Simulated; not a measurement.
# BaB2O6, PBE: a self-consistent calculation at fixed positions

Program: an electronic-structure code (development build), plane waves with its own PAW datasets. The cell is a crystal's, with a point defect. It was generated, and needn't be a real material.

## Input

Lengths are in Å, energies in eV and positions fractional. Keys for the starting density, mixing and convergence are left out.

```yaml
crystal:
  lattice:
    - [2.431606, 4.222559, 0.017446]
    - [-2.455971, 4.236626, 0.009491]
    - [-2.439195, 1.433812, 5.346071]
  atoms:
    - { symbol: Ba, position: [0.013432, 0.013382, 0.004813] }
    - { symbol: B, position: [0.812846, 0.458372, 0.315758] }
    - { symbol: B, position: [0.236022, 0.512059, 0.681957] }
    - { symbol: O, position: [0.102254, 0.283975, 0.286848] }
    - { symbol: O, position: [0.621998, 0.795097, 0.275662] }
    - { symbol: O, position: [0.574206, 0.329688, 0.293306] }
    - { symbol: O, position: [0.902017, 0.689472, 0.74063] }
    - { symbol: O, position: [0.377845, 0.196388, 0.743805] }
    - { symbol: O, position: [0.426682, 0.635761, 0.719175] }
kpoints:
  mp_grid: { grid: [5, 5, 4], shift: [0.0, 0.5, 0.0] }
magnetization:
  spin_polarized: false
scf:
  occupations: { method: methfessel_paxton, width: 0.0174 }
  lower_state_search: "off"
hamiltonian:
  pseudopotentials: { kind: paw }
  xc: pbe
basis:
  ecutwfc: 420
```

## Result

- Free energy: -9661.2053 eV per cell, -1073.4673 eV per atom (its zero depends on the PAW datasets)
- Energy extrapolated to zero smearing: -9661.2053 eV per cell
- Valence electrons: 52
- k-points at the start of the run: 51
- Spin: not polarised

Electrons near each atom are the smooth valence density's integral over a sphere (radii in Å: Ba 1.40, B 1.15, O 0.95). The spheres may overlap, only waves up to 11 Å⁻¹ are summed, and the values aren't ionic charges.

| Atom | Electrons |
|---|---|
| Ba 1 | 7.38 |
| B 2 | 5.23 |
| B 3 | 5.54 |
| O 4 | 5.76 |
| O 5 | 5.69 |
| O 6 | 5.42 |
| O 7 | 5.48 |
| O 8 | 5.86 |
| O 9 | 5.60 |

Long-wave Fourier components of the smooth valence density, as its integral over the cell times exp(-iG·r), in electrons:

| h k l | d, Å | Re | Im |
|---|---|---|---|
| 0 0 1 | 5.346 | -0.17 | 0.09 |
| 0 1 1 | 4.102 | -0.58 | -1.29 |
| 1 0 0 | 4.088 | -2.25 | -0.72 |
| 1 1 0 | 4.083 | -3.43 | -0.81 |
| 1 1 1 | 3.751 | -4.06 | -0.36 |
| 0 1 0 | 3.749 | -3.74 | -1.53 |
| 1 0 -1 | 3.726 | -2.04 | 0.21 |
| 1 0 1 | 2.916 | 11.3 | -0.79 |
| 0 1 2 | 2.914 | 13.2 | -0.02 |
| 1 1 -1 | 2.900 | 10.7 | -0.06 |
| 0 0 2 | 2.673 | -21.5 | 2.67 |
| 1 1 2 | 2.563 | 11.0 | -2.30 |
| 0 1 -1 | 2.558 | 10.5 | 1.68 |
| 1 0 -2 | 2.546 | 10.4 | 0.08 |

This state isn't known to be the ground state.
